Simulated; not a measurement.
# CH3F, HSE06: a self-consistent calculation at fixed positions

Program: an electronic-structure code (development build), plane waves with its own PAW datasets. The system is an isolated atom, molecule or cluster in a periodic box.

## Input

Lengths are in Å, energies in eV and positions fractional. Keys for the starting density, mixing and convergence are left out.

```yaml
crystal:
  lattice:
    - [9.353903, 0.0, 0.0]
    - [0.0, 8.994489, 0.0]
    - [0.0, 0.0, 9.061378]
  atoms:
    - { symbol: C, position: [0.47859305, 0.487588592, 0.492483899] }
    - { symbol: H, position: [0.421300655, 0.500567489, 0.583594493] }
    - { symbol: H, position: [0.495679933, 0.580497821, 0.416405507] }
    - { symbol: H, position: [0.403383236, 0.419502179, 0.429086436] }
    - { symbol: F, position: [0.596616764, 0.422191875, 0.500746175] }
kpoints:
  mp_grid: { grid: [1, 1, 1], shift: [0, 0, 0] }
magnetization:
  spin_polarized: false
scf:
  occupations: { method: fixed }
hamiltonian:
  pseudopotentials: { kind: paw }
  xc: hse06
basis:
  ecutwfc: 420
```

## Result

- Free energy: -1106.1015 eV per cell, -221.2203 eV per atom (its zero depends on the PAW datasets)
- Valence electrons: 14
- k-points at the start of the run: 1
- Spin: not polarised

Electrons near each atom are the smooth valence density's integral over a sphere (radii in Å: C 1.06, H 0.66, F 0.96). The spheres may overlap, only waves up to 11 Å⁻¹ are summed, and the values aren't ionic charges.

| Atom | Electrons |
|---|---|
| C 1 | 5.49 |
| H 2 | 1.03 |
| H 3 | 0.89 |
| H 4 | 0.90 |
| F 5 | 7.01 |

Long-wave Fourier components of the smooth valence density, as its integral over the cell times exp(-iG·r), in electrons:

| h k l | d, Å | Re | Im |
|---|---|---|---|
| 1 0 0 | 9.354 | -11.9 | 2.48 |
| 0 0 1 | 9.061 | -13.1 | -0.55 |
| 0 1 0 | 8.995 | -12.3 | -3.54 |
| 1 0 1 | 6.508 | 11.0 | -2.01 |
| 1 0 -1 | 6.508 | 11.2 | -3.03 |
| 1 1 0 | 6.483 | 12.1 | 0.74 |
| 1 -1 0 | 6.483 | 8.94 | -4.80 |
| 0 1 1 | 6.384 | 11.5 | 3.86 |
| 0 1 -1 | 6.384 | 11.5 | 3.00 |
| 1 1 1 | 5.273 | -11.3 | -0.91 |
| 1 1 -1 | 5.273 | -11.3 | -0.32 |
| 1 -1 1 | 5.273 | -8.18 | 4.27 |
| 1 -1 -1 | 5.273 | -8.37 | 5.29 |
| 2 0 0 | 4.677 | 6.76 | -3.57 |

This state isn't known to be the ground state.
